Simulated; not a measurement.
# Ca2Be2B8, r2SCAN: a self-consistent calculation at fixed positions

Program: an electronic-structure code (development build), plane waves with its own PAW datasets. The cell is a known structure type with other elements put in, at an estimated volume. It was generated, and needn't be a real material.

## Input

Lengths are in Å, energies in eV and positions fractional. Keys for the starting density, mixing and convergence are left out.

```yaml
crystal:
  lattice:
    - [-3.412999, 3.412999, 2.984609]
    - [3.412999, -3.412999, 2.984609]
    - [3.412999, 3.412999, -2.984609]
  atoms:
    - { symbol: Ca, position: [0.0, 0.0, 0.0] }
    - { symbol: Ca, position: [0.75, 0.25, 0.5] }
    - { symbol: Be, position: [0.5, 0.5, 0.0] }
    - { symbol: Be, position: [0.25, 0.75, 0.5] }
    - { symbol: B, position: [0.51, 0.34, 0.17] }
    - { symbol: B, position: [0.09, 0.42, 0.33] }
    - { symbol: B, position: [0.17, 0.34, 0.83] }
    - { symbol: B, position: [0.09, 0.76, 0.67] }
    - { symbol: B, position: [0.24, 0.91, 0.33] }
    - { symbol: B, position: [0.66, 0.49, 0.83] }
    - { symbol: B, position: [0.58, 0.91, 0.67] }
    - { symbol: B, position: [0.66, 0.83, 0.17] }
kpoints:
  mp_grid: { grid: [4, 4, 4], shift: [0.5, 0.5, 0.5] }
magnetization:
  spin_polarized: false
scf:
  occupations: { method: fermi_dirac }
  lower_state_search: "off"
hamiltonian:
  pseudopotentials: { kind: paw }
  xc: r2scan
basis:
  ecutwfc: 500
```

## Result

- Free energy: -5047.5851 eV per cell, -420.6321 eV per atom (its zero depends on the PAW datasets)
- Energy extrapolated to zero smearing: -5047.5243 eV per cell
- Valence electrons: 48
- k-points at the start of the run: 11
- Spin: not polarised

Electrons near each atom are the smooth valence density's integral over a sphere (radii in Å: Ca 1.40, Be 1.31, B 1.15). The spheres may overlap, only waves up to 11 Å⁻¹ are summed, and the values aren't ionic charges.

| Atom | Electrons |
|---|---|
| Ca 1 | 9.30 |
| Ca 2 | 9.30 |
| Be 3 | 4.52 |
| Be 4 | 4.52 |
| B 5 | 2.60 |
| B 6 | 2.60 |
| B 7 | 2.60 |
| B 8 | 2.60 |
| B 9 | 2.60 |
| B 10 | 2.60 |
| B 11 | 2.60 |
| B 12 | 2.60 |

Long-wave Fourier components of the smooth valence density, as its integral over the cell times exp(-iG·r), in electrons:

| h k l | d, Å | Re | Im |
|---|---|---|---|
| 1 0 0 | 4.493 | 4.69 | 4.69 |
| 1 0 -1 | 4.493 | 4.69 | -4.69 |
| 0 1 0 | 4.493 | 4.69 | -4.69 |
| 0 1 -1 | 4.493 | 4.69 | 4.69 |
| 1 -1 1 | 3.413 | 17.6 | 0.00 |
| 1 -1 -1 | 3.413 | 17.6 | 0.00 |
| 0 1 -2 | 2.718 | 2.70 | -2.70 |
| 1 0 1 | 2.718 | 2.70 | -2.70 |
| 1 0 -2 | 2.718 | 2.70 | 2.70 |
| 1 -2 0 | 2.718 | 2.70 | -2.70 |
| 1 -2 1 | 2.718 | 2.70 | 2.70 |
| 2 -1 0 | 2.718 | 2.70 | -2.70 |
| 2 -1 -1 | 2.718 | 2.70 | 2.70 |
| 0 1 1 | 2.718 | 2.70 | 2.70 |

This state isn't known to be the ground state.
